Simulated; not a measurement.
# Br6Cs2Tl, a composed functional: a self-consistent calculation at fixed positions

Program: an electronic-structure code (development build), plane waves with its own PAW datasets. The cell is a known structure type with other elements put in, then strained and with its atoms displaced. It was generated, and needn't be a real material.

## Input

Lengths are in Å, energies in eV and positions fractional. Keys for the starting density, mixing and convergence are left out.

```yaml
crystal:
  lattice:
    - [-0.034989, 5.704145, 5.676469]
    - [5.665768, -0.010771, 5.652251]
    - [5.669069, 5.683229, -0.014072]
  atoms:
    - { symbol: Br, position: [0.772008, 0.229727, 0.278817] }
    - { symbol: Br, position: [0.251809, 0.743674, 0.250977] }
    - { symbol: Br, position: [0.244265, 0.755167, 0.759075] }
    - { symbol: Br, position: [0.747335, 0.258957, 0.733344] }
    - { symbol: Br, position: [0.247715, 0.266489, 0.732832] }
    - { symbol: Br, position: [0.750614, 0.72901, 0.265363] }
    - { symbol: Cs, position: [0.24413, 0.269246, 0.240638] }
    - { symbol: Cs, position: [0.745806, 0.740899, 0.744767] }
    - { symbol: Tl, position: [0.00172, 0.009265, 0.991142] }
kpoints:
  mp_grid: { grid: [2, 2, 2], shift: [0, 0, 0] }
magnetization:
  spin_polarized: false
scf:
  occupations: { method: fermi_dirac }
hamiltonian:
  pseudopotentials: { kind: paw }
  xc: { preset: r2scan0, exx: 0.098 }
basis:
  ecutwfc: 500
```

## Result

The hybrid ran on the mesh above. Its free energy and density were then corrected to a 3×3×3 mesh, by adding the change that an r2SCAN run showed between the two meshes.

- Free energy: -39595.2367 eV per cell, -4399.4707 eV per atom (its zero depends on the PAW datasets)
- Valence electrons: 73
- k-points at the start of the run: 8
- Spin: not polarised

Electrons near each atom are the smooth valence density's integral over a sphere (radii in Å: Br 1.40, Cs 1.40, Tl 1.40). The spheres may overlap, only waves up to 11 Å⁻¹ are summed, and the values aren't ionic charges.

| Atom | Electrons |
|---|---|
| Br 1 | 5.96 |
| Br 2 | 5.97 |
| Br 3 | 6.00 |
| Br 4 | 5.97 |
| Br 5 | 5.98 |
| Br 6 | 5.95 |
| Cs 7 | 6.66 |
| Cs 8 | 6.66 |
| Tl 9 | 11.02 |

Long-wave Fourier components of the smooth valence density, as its integral over the cell times exp(-iG·r), in electrons:

| h k l | d, Å | Re | Im |
|---|---|---|---|
| 1 0 0 | 6.595 | 12.1 | -0.19 |
| 0 0 1 | 6.563 | 8.56 | 0.66 |
| 0 1 0 | 6.558 | 8.74 | -0.55 |
| 1 1 1 | 6.542 | 10.8 | -0.02 |
| 1 0 1 | 5.699 | 8.63 | -2.82 |
| 0 1 1 | 5.685 | 8.96 | 1.27 |
| 1 1 0 | 5.671 | 8.96 | -1.04 |
| 1 -1 0 | 4.036 | 9.47 | 1.69 |
| 1 0 -1 | 4.029 | 9.42 | -1.70 |
| 2 1 1 | 4.024 | 9.12 | -1.61 |
| 0 1 -1 | 4.016 | 9.24 | 0.10 |
| 1 1 2 | 4.014 | 9.59 | 2.75 |
| 1 2 1 | 4.002 | 9.27 | 0.11 |
| 2 0 1 | 3.443 | 10.7 | -0.09 |

This state isn't known to be the ground state.
